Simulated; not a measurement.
# Se7Co4, r2SCAN: a self-consistent calculation at fixed positions

Program: an electronic-structure code (development build), plane waves with its own PAW datasets. The cell is a crystal's, with a point defect. It was generated, and needn't be a real material. It carries a charge of -2 e.

## Input

Lengths are in Å, energies in eV and positions fractional. Keys for the starting density, mixing and convergence are left out.

```yaml
crystal:
  lattice:
    - [6.763013, 0.023903, 0.045453]
    - [-3.19646, 5.812512, -0.093723]
    - [-0.179385, -2.19229, 6.482011]
  atoms:
    - { symbol: Se, position: [0.359239, 0.462076, 0.250636] }
    - { symbol: Se, position: [0.708677, 0.569735, 0.793465] }
    - { symbol: Co, position: [0.289997, 0.258084, 0.464952] }
    - { symbol: Co, position: [0.708771, 0.680793, 0.467695] }
    - { symbol: Se, position: [0.28344, 0.910024, 0.210101] }
    - { symbol: Se, position: [0.1309, 0.984866, 0.71005] }
    - { symbol: Se, position: [0.871994, 0.010512, 0.264871] }
    - { symbol: Se, position: [0.141518, 0.487826, 0.691181] }
    - { symbol: Se, position: [0.834202, 0.485869, 0.283783] }
    - { symbol: Co, position: [0.25517, 0.74926, 0.491178] }
    - { symbol: Co, position: [0.680168, 0.265164, 0.536344] }
kpoints:
  mp_grid: { grid: [3, 4, 3], shift: [0.5, 0.0, 0.0] }
magnetization:
  spin_polarized: false
scf:
  occupations: { method: gaussian, width: 0.0396 }
  lower_state_search: "off"
hamiltonian:
  pseudopotentials: { kind: paw }
  xc: r2scan
total_charge: -2
basis:
  ecutwfc: 500
```

## Result

- Free energy: -58854.3432 eV per cell, -5350.3948 eV per atom (its zero depends on the PAW datasets)
- Energy extrapolated to zero smearing: -58854.3415 eV per cell
- Valence electrons: 182
- k-points at the start of the run: 19
- Spin: not polarised

Electrons near each atom are the smooth valence density's integral over a sphere (radii in Å: Se 1.40, Co 1.39). The spheres may overlap, only waves up to 11 Å⁻¹ are summed, and the values aren't ionic charges.

| Atom | Electrons |
|---|---|
| Se 1 | 15.28 |
| Se 2 | 15.09 |
| Co 3 | 16.87 |
| Co 4 | 17.01 |
| Se 5 | 15.03 |
| Se 6 | 15.04 |
| Se 7 | 14.90 |
| Se 8 | 15.04 |
| Se 9 | 15.34 |
| Co 10 | 16.77 |
| Co 11 | 16.58 |

Long-wave Fourier components of the smooth valence density, as the integral over the cell of the density times exp(-iG·r), in electrons:

| h k l | d, Å | Re | Im |
|---|---|---|---|
| 0 0 1 | 6.455 | -67.7 | -19.6 |
| 1 0 0 | 5.835 | 5.16 | -11.7 |
| 1 -1 0 | 5.681 | 13.6 | -25.9 |
| 0 1 0 | 5.494 | -23.2 | 6.95 |
| 0 1 -1 | 5.103 | 11.6 | 13.4 |
| 1 0 -1 | 4.792 | 4.16 | -4.15 |
| 1 -1 1 | 4.659 | 9.09 | 5.33 |
| 1 0 1 | 3.978 | 5.00 | 13.1 |
| 1 -1 -1 | 3.956 | -8.09 | 8.54 |
| 0 1 1 | 3.631 | 9.95 | -3.40 |
| 2 -1 0 | 3.379 | 9.74 | 15.4 |
| 1 1 -1 | 3.343 | -7.94 | 1.76 |
| 0 1 -2 | 3.303 | 7.67 | 7.40 |
| 1 1 0 | 3.261 | 14.2 | -14.1 |

This state isn't known to be the ground state. Spin polarisation was switched off, and a magnetic state may lie much lower.
